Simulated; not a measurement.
# Sc3HC4, PBE: a self-consistent calculation at fixed positions

Program: an electronic-structure code (development build), plane waves with its own PAW datasets. The cell is a known structure type with other elements put in, at an estimated volume. It was generated, and needn't be a real material.

## Input

Lengths are in Å, energies in eV and positions fractional. Keys for the starting density, mixing and convergence are left out.

```yaml
crystal:
  lattice:
    - [0.0, 4.272798, 0.0]
    - [3.305482, 0.0, 0.0]
    - [1.652741, 2.136399, -5.85812]
  atoms:
    - { symbol: Sc, position: [0.0, 0.5, 0.0] }
    - { symbol: Sc, position: [0.68806, 0.68806, 0.62388] }
    - { symbol: Sc, position: [0.31194, 0.31194, 0.37612] }
    - { symbol: H, position: [0.5, 0.0, 0.0] }
    - { symbol: C, position: [0.04146, 0.87509, 0.24982] }
    - { symbol: C, position: [0.70872, 0.87509, 0.24982] }
    - { symbol: C, position: [0.95854, 0.12491, 0.75018] }
    - { symbol: C, position: [0.29128, 0.12491, 0.75018] }
kpoints:
  mp_grid: { grid: [5, 6, 3], shift: [0.0, 0.5, 0.0] }
magnetization:
  spin_polarized: false
scf:
  occupations: { method: fermi_dirac }
  lower_state_search: "off"
hamiltonian:
  pseudopotentials: { kind: paw }
  xc: pbe
basis:
  ecutwfc: 420
```

## Result

- Free energy: -7426.6311 eV per cell, -928.3289 eV per atom (its zero depends on the PAW datasets)
- Energy extrapolated to zero smearing: -7426.5694 eV per cell
- Valence electrons: 50
- k-points at the start of the run: 45
- Spin: not polarised

Electrons near each atom are the smooth valence density's integral over a sphere (radii in Å: Sc 1.40, H 0.66, C 1.06). The spheres may overlap, only waves up to 11 Å⁻¹ are summed, and the values aren't ionic charges.

| Atom | Electrons |
|---|---|
| Sc 1 | 10.07 |
| Sc 2 | 10.01 |
| Sc 3 | 10.01 |
| H 4 | 0.45 |
| C 5 | 4.15 |
| C 6 | 4.15 |
| C 7 | 4.15 |
| C 8 | 4.15 |

Long-wave Fourier components of the smooth valence density, as its integral over the cell times exp(-iG·r), in electrons:

| h k l | d, Å | Re | Im |
|---|---|---|---|
| 0 0 1 | 5.858 | -3.03 | 0.00 |
| 1 0 0 | 4.014 | 5.33 | 0.00 |
| 1 0 1 | 4.014 | 5.33 | 0.00 |
| 0 1 0 | 3.181 | -3.97 | 0.00 |
| 0 1 1 | 3.181 | -3.97 | 0.00 |
| 0 0 2 | 2.929 | -2.44 | 0.00 |
| 1 0 2 | 2.883 | 13.8 | 0.00 |
| 1 0 -1 | 2.883 | 13.8 | 0.00 |
| 1 1 1 | 2.615 | 9.08 | 0.00 |
| 1 -1 0 | 2.615 | 9.07 | 0.00 |
| 0 1 2 | 2.523 | -0.52 | 0.00 |
| 0 1 -1 | 2.523 | -0.51 | 0.00 |
| 1 1 0 | 2.388 | -12.9 | 0.00 |
| 1 1 2 | 2.388 | -12.9 | 0.00 |

This state isn't known to be the ground state.
